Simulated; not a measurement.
# FeF6Rb2K, PBE: a self-consistent calculation at fixed positions

Program: an electronic-structure code (development build), plane waves with its own PAW datasets. The cell is strained, with displaced atoms. It was generated, and needn't be a real material.

## Input

Lengths are in Å, energies in eV and positions fractional. Keys for the starting density, mixing and convergence are left out.

```yaml
crystal:
  lattice:
    - [0.073853, 4.517018, 4.538667]
    - [4.480683, 0.063794, 4.548725]
    - [4.529504, 4.575898, 0.014973]
  atoms:
    - { symbol: Fe, position: [0.00274, 0.984338, 0.014394], spin: 4.0 }
    - { symbol: F, position: [0.756557, 0.198022, 0.207774] }
    - { symbol: F, position: [0.238489, 0.783523, 0.205612] }
    - { symbol: F, position: [0.231972, 0.762821, 0.794925] }
    - { symbol: F, position: [0.745836, 0.231993, 0.783372] }
    - { symbol: F, position: [0.202043, 0.18802, 0.80964] }
    - { symbol: F, position: [0.786488, 0.776147, 0.23791] }
    - { symbol: Rb, position: [0.241408, 0.232169, 0.277071] }
    - { symbol: Rb, position: [0.727805, 0.737027, 0.762511] }
    - { symbol: K, position: [0.498772, 0.487289, 0.503353] }
kpoints:
  mp_grid: { grid: [4, 4, 4], shift: [0.5, 0.5, 0.5] }
magnetization:
  spin_polarized: true
scf:
  occupations: { method: methfessel_paxton, width: 0.0168 }
hamiltonian:
  pseudopotentials: { kind: paw }
  xc: pbe
basis:
  ecutwfc: 420
```

## Result

- Free energy: -17412.1288 eV per cell, -1741.2129 eV per atom (its zero depends on the PAW datasets)
- Energy extrapolated to zero smearing: -17412.1288 eV per cell
- Valence electrons: 85
- k-points at the start of the run: 32
- Spin: collinear
- Total spin moment of the cell: about 5.0 μB

Electrons near each atom are the smooth valence density's integral over a sphere (radii in Å: Fe 1.40, F 0.96, Rb 1.40, K 1.40). The spheres may overlap, only waves up to 11 Å⁻¹ are summed, and the values aren't ionic charges. The spin moments are the program's own, from other spheres that don't overlap.

| Atom | Electrons | Spin moment, μB |
|---|---|---|
| Fe 1 | 16.24 | 3.79 |
| F 2 | 6.73 | 0.14 |
| F 3 | 6.71 | 0.12 |
| F 4 | 6.70 | 0.10 |
| F 5 | 6.68 | 0.07 |
| F 6 | 6.73 | 0.14 |
| F 7 | 6.71 | 0.11 |
| Rb 8 | 7.44 | 0.00 |
| Rb 9 | 7.44 | 0.00 |
| K 10 | 7.91 | 0.01 |

Long-wave Fourier components of the smooth valence density, as its integral over the cell times exp(-iG·r), in electrons:

| h k l | d, Å | Re | Im |
|---|---|---|---|
| 1 1 1 | 5.262 | 18.2 | 0.39 |
| 0 0 1 | 5.239 | 15.6 | -1.31 |
| 0 1 0 | 5.163 | 15.1 | 1.42 |
| 1 0 0 | 5.147 | 10.7 | -0.12 |
| 1 1 0 | 4.536 | 22.3 | -0.29 |
| 1 0 1 | 4.513 | 20.5 | -3.31 |
| 0 1 1 | 4.467 | 21.9 | -1.12 |
| 1 1 2 | 3.219 | 17.5 | -5.13 |
| 2 1 1 | 3.201 | 15.5 | 2.31 |
| 0 1 -1 | 3.198 | 16.5 | 4.44 |
| 1 2 1 | 3.192 | 18.5 | -0.46 |
| 1 0 -1 | 3.174 | 16.0 | 0.78 |
| 1 -1 0 | 3.132 | 14.7 | -2.71 |
| 2 1 2 | 2.743 | 10.3 | -1.40 |

This state isn't known to be the ground state.
